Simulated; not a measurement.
# Li4Y4O8, r2SCAN: a self-consistent calculation at fixed positions

Program: an electronic-structure code (development build), plane waves with its own PAW datasets. The cell is disordered. It was generated, and needn't be a real material.

## Input

Lengths are in Å, energies in eV and positions fractional. Keys for the starting density, mixing and convergence are left out.

```yaml
crystal:
  lattice:
    - [6.162831, -0.18285, 0.305558]
    - [0.143699, 5.645319, 0.78756]
    - [-0.378761, 1.255045, 6.2483]
  atoms:
    - { symbol: Li, position: [0.158807, 0.590311, 0.163278] }
    - { symbol: Li, position: [0.485917, 0.351182, 0.795997] }
    - { symbol: Li, position: [0.316699, 0.648668, 0.485709] }
    - { symbol: Li, position: [0.752723, 0.662255, 0.627348] }
    - { symbol: "Y", position: [0.826938, 0.273117, 0.373067] }
    - { symbol: "Y", position: [0.404231, 0.868005, 0.806697] }
    - { symbol: "Y", position: [0.249458, 0.111984, 0.173057] }
    - { symbol: "Y", position: [0.903977, 0.956085, 0.87267] }
    - { symbol: O, position: [0.532455, 0.452524, 0.093805] }
    - { symbol: O, position: [0.994286, 0.633173, 0.423506] }
    - { symbol: O, position: [0.777588, 0.533594, 0.966336] }
    - { symbol: O, position: [0.597852, 0.960437, 0.103135] }
    - { symbol: O, position: [0.592871, 0.628072, 0.321867] }
    - { symbol: O, position: [0.842287, 0.88254, 0.299519] }
    - { symbol: O, position: [0.722614, 0.233543, 0.02579] }
    - { symbol: O, position: [0.592599, 0.932815, 0.370877] }
kpoints:
  mp_grid: { grid: [3, 4, 3], shift: [0.5, 0.0, 0.0] }
magnetization:
  spin_polarized: false
scf:
  occupations: { method: fermi_dirac, width: 0.0684 }
  lower_state_search: "off"
hamiltonian:
  pseudopotentials: { kind: paw }
  xc: r2scan
basis:
  ecutwfc: 500
```

## Result

- Free energy: -20788.8838 eV per cell, -1299.3052 eV per atom (its zero depends on the PAW datasets)
- Energy extrapolated to zero smearing: -20788.8186 eV per cell
- Valence electrons: 104
- k-points at the start of the run: 19
- Spin: not polarised

Electrons near each atom are the smooth valence density's integral over a sphere (radii in Å: Li 1.40, Y 1.40, O 0.95). The spheres may overlap, only waves up to 11 Å⁻¹ are summed, and the values aren't ionic charges.

| Atom | Electrons |
|---|---|
| Li 1 | 3.04 |
| Li 2 | 3.05 |
| Li 3 | 3.11 |
| Li 4 | 3.35 |
| Y 5 | 8.92 |
| Y 6 | 8.95 |
| Y 7 | 8.93 |
| Y 8 | 9.01 |
| O 9 | 5.56 |
| O 10 | 5.60 |
| O 11 | 5.61 |
| O 12 | 5.68 |
| O 13 | 5.50 |
| O 14 | 5.60 |
| O 15 | 5.66 |
| O 16 | 5.64 |

Long-wave Fourier components of the smooth valence density, as the integral over the cell of the density times exp(-iG·r), in electrons:

| h k l | d, Å | Re | Im |
|---|---|---|---|
| 1 0 0 | 6.172 | -8.75 | 23.2 |
| 0 0 1 | 6.029 | 12.0 | -20.8 |
| 0 1 0 | 5.386 | 9.31 | 7.59 |
| 0 1 1 | 4.894 | 0.90 | -6.76 |
| 1 0 -1 | 4.353 | -14.5 | 0.55 |
| 1 0 1 | 4.274 | -0.67 | 2.46 |
| 1 1 0 | 4.075 | 0.68 | -4.13 |
| 1 -1 0 | 4.041 | -1.77 | -0.62 |
| 1 -1 -1 | 3.848 | 2.48 | -5.72 |
| 1 1 1 | 3.821 | 7.14 | 4.45 |
| 0 1 -1 | 3.488 | 8.90 | -9.49 |
| 0 1 2 | 3.100 | -20.4 | -0.78 |
| 2 0 0 | 3.086 | -3.23 | 4.55 |
| 1 1 -1 | 3.058 | 4.51 | -5.48 |

This state isn't known to be the ground state.
